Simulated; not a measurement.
# OBr, r2SCAN: a self-consistent calculation at fixed positions

Program: an electronic-structure code (development build), plane waves with its own PAW datasets. The system is an isolated atom, molecule or cluster in a periodic box.

## Input

Lengths are in Å, energies in eV and positions fractional. Keys for the starting density, mixing and convergence are left out.

```yaml
crystal:
  lattice:
    - [11.136785, 0.0, 0.0]
    - [0.0, 9.375965, 0.0]
    - [0.0, 0.0, 10.054821]
  atoms:
    - { symbol: O, position: [0.419461294, 0.49690146, 0.526037326], spin: 1.0 }
    - { symbol: Br, position: [0.580538706, 0.50309854, 0.473962674] }
kpoints:
  mp_grid: { grid: [1, 1, 1], shift: [0.0, 0.0, 0.0] }
magnetization:
  spin_polarized: true
scf:
  occupations: { method: gaussian, width: 0.0916 }
hamiltonian:
  pseudopotentials: { kind: paw }
  xc: r2scan
basis:
  ecutwfc: 500
```

## Result

- Free energy: -3357.2354 eV per cell, -1678.6177 eV per atom (its zero depends on the PAW datasets)
- Energy extrapolated to zero smearing: -3357.2354 eV per cell
- Valence electrons: 13
- k-points at the start of the run: 1
- Spin: collinear
- Total spin moment of the cell: about 1.0 μB

Electrons near each atom are the smooth valence density's integral over a sphere (radii in Å: O 0.95, Br 1.40). The spheres may overlap, only waves up to 11 Å⁻¹ are summed, and the values aren't ionic charges. The spin moments are the program's own, from other spheres that don't overlap.

| Atom | Electrons | Spin moment, μB |
|---|---|---|
| O 1 | 5.32 | 0.69 |
| Br 2 | 6.07 | 0.07 |

Long-wave Fourier components of the smooth valence density, as its integral over the cell times exp(-iG·r), in electrons:

| h k l | d, Å | Re | Im |
|---|---|---|---|
| 1 0 0 | 11.137 | -10.9 | 0.20 |
| 0 0 1 | 10.055 | -12.0 | -0.05 |
| 0 1 0 | 9.376 | -12.1 | 0.00 |
| 1 0 1 | 7.463 | 11.0 | -0.02 |
| 1 0 -1 | 7.463 | 9.19 | -0.08 |
| 1 1 0 | 7.173 | 10.0 | -0.02 |
| 1 -1 0 | 7.173 | 10.3 | -0.02 |
| 0 1 1 | 6.857 | 11.3 | -0.01 |
| 0 1 -1 | 6.857 | 11.3 | 0.01 |
| 1 1 1 | 5.839 | -10.2 | -0.09 |
| 1 1 -1 | 5.839 | -8.48 | -0.13 |
| 1 -1 1 | 5.839 | -10.4 | -0.08 |
| 1 -1 -1 | 5.839 | -8.72 | -0.12 |
| 2 0 0 | 5.568 | 5.74 | 0.16 |

This state isn't known to be the ground state.
